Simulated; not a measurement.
# YSi2Pt2, HSE06: a self-consistent calculation at fixed positions

Program: an electronic-structure code (development build), plane waves with its own PAW datasets. The cell matches entry 1538208 of the Crystallography Open Database, at 1.008 times its volume per atom.

## Input

Lengths are in Å, energies in eV and positions fractional. Keys for the starting density, mixing and convergence are left out.

```yaml
crystal:
  lattice:
    - [0.0, 4.170753, 0.0]
    - [4.170753, 0.0, 0.0]
    - [2.085376, 2.085376, -4.918713]
  atoms:
    - { symbol: "Y", position: [0.0, 0.0, 0.0] }
    - { symbol: Si, position: [0.375, 0.375, 0.25] }
    - { symbol: Si, position: [0.625, 0.625, 0.75] }
    - { symbol: Pt, position: [0.75, 0.25, 0.5] }
    - { symbol: Pt, position: [0.25, 0.75, 0.5] }
kpoints:
  mp_grid: { grid: [3, 3, 3], shift: [0, 0, 0] }
magnetization:
  spin_polarized: false
scf:
  occupations: { method: fermi_dirac }
hamiltonian:
  pseudopotentials: { kind: paw }
  xc: hse06
basis:
  ecutwfc: 420
```

## Result

The hybrid ran on the mesh above. Its free energy and density were then corrected to a 5×5×4 mesh, by adding the change that a PBE run showed between the two meshes.

- Free energy: -30179.6576 eV per cell, -6035.9315 eV per atom (its zero depends on the PAW datasets)
- Valence electrons: 55
- k-points at the start of the run: 6
- Spin: not polarised

Electrons near each atom are the smooth valence density's integral over a sphere (radii in Å: Y 1.40, Si 1.40, Pt 1.40). The spheres may overlap, only waves up to 11 Å⁻¹ are summed, and the values aren't ionic charges.

| Atom | Electrons |
|---|---|
| Y 1 | 8.78 |
| Si 2 | 3.86 |
| Si 3 | 3.86 |
| Pt 4 | 17.34 |
| Pt 5 | 17.34 |

Long-wave Fourier components of the smooth valence density, as its integral over the cell times exp(-iG·r), in electrons:

| h k l | d, Å | Re | Im |
|---|---|---|---|
| 0 0 1 | 4.919 | -21.6 | 0.00 |
| 0 1 0 | 3.840 | 4.04 | 0.00 |
| 0 1 1 | 3.840 | 4.04 | 0.00 |
| 1 0 0 | 3.840 | 4.04 | 0.00 |
| 1 0 1 | 3.840 | 4.04 | 0.00 |
| 1 1 1 | 2.949 | -14.4 | 0.00 |
| 1 -1 0 | 2.949 | -14.4 | 0.00 |
| 0 1 2 | 2.578 | 5.09 | 0.00 |
| 1 0 2 | 2.578 | 5.09 | 0.00 |
| 0 1 -1 | 2.578 | 5.09 | 0.00 |
| 1 0 -1 | 2.578 | 5.09 | 0.00 |
| 1 1 2 | 2.529 | 22.3 | 0.00 |
| 1 -1 1 | 2.529 | 22.3 | 0.00 |
| 1 -1 -1 | 2.529 | 22.3 | 0.00 |

This state isn't known to be the ground state.
